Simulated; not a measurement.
# Rh2Sb6, PBEsol with spin-orbit coupling: a self-consistent calculation at fixed positions

Program: an electronic-structure code (development build), plane waves with its own PAW datasets. The cell is a known structure type with other elements put in, then strained and with its atoms displaced. It was generated, and needn't be a real material.

## Input

Lengths are in Å, energies in eV and positions fractional. Keys for the starting density, mixing and convergence are left out.

```yaml
crystal:
  lattice:
    - [-0.047398, 4.489441, 0.020847]
    - [4.388893, -0.047398, 0.013835]
    - [2.142205, 2.178013, -9.045693]
  atoms:
    - { symbol: Rh, position: [0.132284, 0.010921, 0.785069], spin: 1, spin_axis: [0.22437, 0.22812, -0.94743] }
    - { symbol: Rh, position: [0.850277, 0.788168, 0.243978], spin: 1, spin_axis: [0.22437, 0.22812, -0.94743] }
    - { symbol: Sb, position: [0.479622, 0.028275, 0.03501] }
    - { symbol: Sb, position: [0.00664, 0.463365, 0.019513] }
    - { symbol: Sb, position: [0.72773, 0.258645, 0.483973] }
    - { symbol: Sb, position: [0.232751, 0.770987, 0.480046] }
    - { symbol: Sb, position: [0.610419, 0.667161, 0.767151] }
    - { symbol: Sb, position: [0.381539, 0.38034, 0.242973] }
kpoints:
  mp_grid: { grid: [4, 4, 2], shift: [0.5, 0.5, 0.5] }
magnetization:
  noncollinear: true
  spin_orbit: true
scf:
  occupations: { method: fermi_dirac }
hamiltonian:
  pseudopotentials: { kind: paw_fr }
  xc: pbesol
basis:
  ecutwfc: 420
```

## Result

- Free energy: -51141.0687 eV per cell, -6392.6336 eV per atom (its zero depends on the PAW datasets)
- Energy extrapolated to zero smearing: -51140.9728 eV per cell
- Valence electrons: 124
- k-points at the start of the run: 32
- Spin: spinor wavefunctions, with every site's spin moment under 0.01 μB

Electrons near each atom are the smooth valence density's integral over a sphere (radii in Å: Rh 1.40, Sb 1.40). The spheres may overlap, only waves up to 11 Å⁻¹ are summed, and the values aren't ionic charges.

| Atom | Electrons |
|---|---|
| Rh 1 | 16.06 |
| Rh 2 | 16.18 |
| Sb 3 | 13.17 |
| Sb 4 | 13.16 |
| Sb 5 | 13.05 |
| Sb 6 | 13.02 |
| Sb 7 | 13.05 |
| Sb 8 | 13.24 |

Long-wave Fourier components of the smooth valence density, as its integral over the cell times exp(-iG·r), in electrons:

| h k l | d, Å | Re | Im |
|---|---|---|---|
| 0 0 1 | 9.063 | 5.98 | -8.31 |
| 0 0 2 | 4.531 | -4.88 | 3.74 |
| 1 0 0 | 4.367 | -0.17 | -1.45 |
| 1 0 1 | 4.347 | 6.82 | -1.54 |
| 0 1 0 | 4.271 | 3.82 | 9.60 |
| 0 1 1 | 4.259 | -2.68 | 7.96 |
| 1 0 -1 | 3.619 | -3.38 | -4.39 |
| 1 0 2 | 3.587 | 3.24 | 1.08 |
| 0 1 -1 | 3.561 | 4.47 | -13.3 |
| 0 1 2 | 3.540 | -4.43 | -13.8 |
| 1 -1 0 | 3.172 | 0.59 | -13.3 |
| 1 1 1 | 3.105 | 0.04 | 8.79 |
| 0 0 3 | 3.021 | -13.3 | -12.0 |
| 1 -1 -1 | 2.996 | 4.45 | 0.25 |

This state isn't known to be the ground state.
